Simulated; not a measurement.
# Cs2KF6V, LDA: a self-consistent calculation at fixed positions

Program: an electronic-structure code (development build), plane waves with its own PAW datasets. The cell is a known structure type with other elements put in, then strained and with its atoms displaced. It was generated, and needn't be a real material.

## Input

Lengths are in Å, energies in eV and positions fractional. Keys for the starting density, mixing and convergence are left out.

```yaml
crystal:
  lattice:
    - [0.041234, 4.568158, 4.526581]
    - [4.531334, 0.029459, 4.538356]
    - [4.501639, 4.550238, 0.059154]
  atoms:
    - { symbol: Cs, position: [0.211323, 0.244923, 0.294333] }
    - { symbol: Cs, position: [0.761741, 0.720202, 0.731566] }
    - { symbol: K, position: [0.515879, 0.50158, 0.467698] }
    - { symbol: F, position: [0.787888, 0.211052, 0.2286] }
    - { symbol: F, position: [0.229661, 0.782589, 0.201722] }
    - { symbol: F, position: [0.205215, 0.765664, 0.796633] }
    - { symbol: F, position: [0.804682, 0.258345, 0.74095] }
    - { symbol: F, position: [0.224721, 0.249659, 0.764921] }
    - { symbol: F, position: [0.799916, 0.735337, 0.21198] }
    - { symbol: V, position: [0.002101, 0.031461, 0.977488] }
kpoints:
  mp_grid: { grid: [4, 4, 4], shift: [0.0, 0.5, 0.0] }
magnetization:
  spin_polarized: true
  magnetic_field: 202.08
scf:
  occupations: { method: methfessel_paxton, width: 0.0606 }
hamiltonian:
  pseudopotentials: { kind: paw }
  xc: lda
basis:
  ecutwfc: 420
```

## Result

- Free energy: -20140.2951 eV per cell, -2014.0295 eV per atom (its zero depends on the PAW datasets)
- Energy extrapolated to zero smearing: -20140.2922 eV per cell
- Valence electrons: 82
- k-points at the start of the run: 32
- Spin: collinear
- Total spin moment of the cell: about 2.0 μB

Electrons near each atom are the smooth valence density's integral over a sphere (radii in Å: Cs 1.40, K 1.40, F 0.96, V 1.40). The spheres may overlap, only waves up to 11 Å⁻¹ are summed, and the values aren't ionic charges. The spin moments are the program's own, from other spheres that don't overlap.

| Atom | Electrons | Spin moment, μB |
|---|---|---|
| Cs 1 | 6.69 | 0.00 |
| Cs 2 | 6.68 | 0.00 |
| K 3 | 7.96 | 0.00 |
| F 4 | 6.68 | 0.01 |
| F 5 | 6.66 | 0.00 |
| F 6 | 6.65 | 0.00 |
| F 7 | 6.69 | 0.01 |
| F 8 | 6.67 | 0.01 |
| F 9 | 6.65 | 0.00 |
| V 10 | 12.40 | 1.51 |

Long-wave Fourier components of the smooth valence density, as its integral over the cell times exp(-iG·r), in electrons:

| h k l | d, Å | Re | Im |
|---|---|---|---|
| 1 1 1 | 5.263 | 10.6 | -1.36 |
| 0 1 0 | 5.217 | 5.05 | -1.99 |
| 1 0 0 | 5.199 | 15.0 | 0.20 |
| 0 0 1 | 5.171 | 7.80 | 0.43 |
| 1 0 1 | 4.544 | 19.6 | 0.28 |
| 1 1 0 | 4.502 | 18.4 | -6.26 |
| 0 1 1 | 4.495 | 19.8 | 2.66 |
| 2 1 1 | 3.215 | 11.1 | 3.01 |
| 1 2 1 | 3.207 | 8.87 | -4.39 |
| 1 1 2 | 3.200 | 10.2 | 3.07 |
| 1 -1 0 | 3.192 | 10.0 | -0.15 |
| 0 1 -1 | 3.182 | 9.10 | 2.69 |
| 1 0 -1 | 3.156 | 10.0 | -4.51 |
| 2 1 2 | 2.749 | -2.10 | -0.62 |

This state isn't known to be the ground state.
